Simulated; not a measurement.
# Cl8Rh2PtHg2, r2SCAN: a self-consistent calculation at fixed positions

Program: an electronic-structure code (development build), plane waves with its own PAW datasets. The cell is a known structure type with other elements put in, then strained and with its atoms displaced. It was generated, and needn't be a real material.

## Input

Lengths are in Å, energies in eV and positions fractional. Keys for the starting density, mixing and convergence are left out.

```yaml
crystal:
  lattice:
    - [5.581125, 3.361315, 0.097264]
    - [5.586597, -3.370552, 0.102849]
    - [3.010197, 0.005015, -9.118366]
  atoms:
    - { symbol: Cl, position: [0.909239, 0.929121, 0.717577] }
    - { symbol: Cl, position: [0.063664, 0.128525, 0.290603] }
    - { symbol: Rh, position: [0.348228, 0.45455, 0.837177] }
    - { symbol: Rh, position: [0.568561, 0.584836, 0.166641] }
    - { symbol: Pt, position: [0.034185, 0.969085, 0.987326] }
    - { symbol: Cl, position: [0.309468, 0.381571, 0.497276] }
    - { symbol: Cl, position: [0.669487, 0.657622, 0.494374] }
    - { symbol: Hg, position: [0.120768, 0.181348, 0.593914] }
    - { symbol: Hg, position: [0.879644, 0.86771, 0.417778] }
    - { symbol: Cl, position: [0.856956, 0.396008, 0.873664] }
    - { symbol: Cl, position: [0.639121, 0.075458, 0.119783] }
    - { symbol: Cl, position: [0.117886, 0.633571, 0.127845] }
    - { symbol: Cl, position: [0.403511, 0.884446, 0.85813] }
kpoints:
  mp_grid: { grid: [3, 3, 2], shift: [0.5, 0.0, 0.0] }
magnetization:
  spin_polarized: false
scf:
  occupations: { method: fermi_dirac }
  lower_state_search: "off"
hamiltonian:
  pseudopotentials: { kind: paw }
  xc: r2scan
basis:
  ecutwfc: 500
```

## Result

- Free energy: -61690.1733 eV per cell, -4745.3979 eV per atom (its zero depends on the PAW datasets)
- Energy extrapolated to zero smearing: -61689.8270 eV per cell
- Valence electrons: 148
- k-points at the start of the run: 10
- Spin: not polarised

Electrons near each atom are the smooth valence density's integral over a sphere (radii in Å: Cl 1.28, Rh 1.40, Pt 1.40, Hg 1.40). The spheres may overlap, only waves up to 11 Å⁻¹ are summed, and the values aren't ionic charges.

| Atom | Electrons |
|---|---|
| Cl 1 | 6.15 |
| Cl 2 | 6.16 |
| Rh 3 | 15.55 |
| Rh 4 | 15.55 |
| Pt 5 | 17.07 |
| Cl 6 | 6.42 |
| Cl 7 | 6.26 |
| Hg 8 | 18.68 |
| Hg 9 | 18.55 |
| Cl 10 | 6.14 |
| Cl 11 | 6.16 |
| Cl 12 | 6.32 |
| Cl 13 | 6.23 |

Long-wave Fourier components of the smooth valence density, as its integral over the cell times exp(-iG·r), in electrons:

| h k l | d, Å | Re | Im |
|---|---|---|---|
| 0 0 1 | 9.171 | 3.28 | 2.63 |
| 0 1 0 | 5.698 | 10.0 | 4.58 |
| 1 0 0 | 5.688 | 22.8 | -6.76 |
| 1 1 1 | 5.351 | 29.6 | -3.88 |
| 1 1 0 | 5.334 | 19.9 | 2.11 |
| 0 1 1 | 5.221 | 10.1 | 5.98 |
| 1 0 1 | 5.221 | 7.40 | -0.59 |
| 0 0 2 | 4.585 | 15.2 | 2.46 |
| 0 1 -1 | 4.532 | -26.1 | 7.38 |
| 1 0 -1 | 4.521 | -35.1 | -8.77 |
| 1 1 2 | 4.136 | -25.7 | 6.52 |
| 1 1 -1 | 4.111 | 24.2 | 3.73 |
| 1 0 2 | 3.885 | 17.7 | 4.38 |
| 0 1 2 | 3.882 | 8.20 | 4.09 |

This state isn't known to be the ground state.
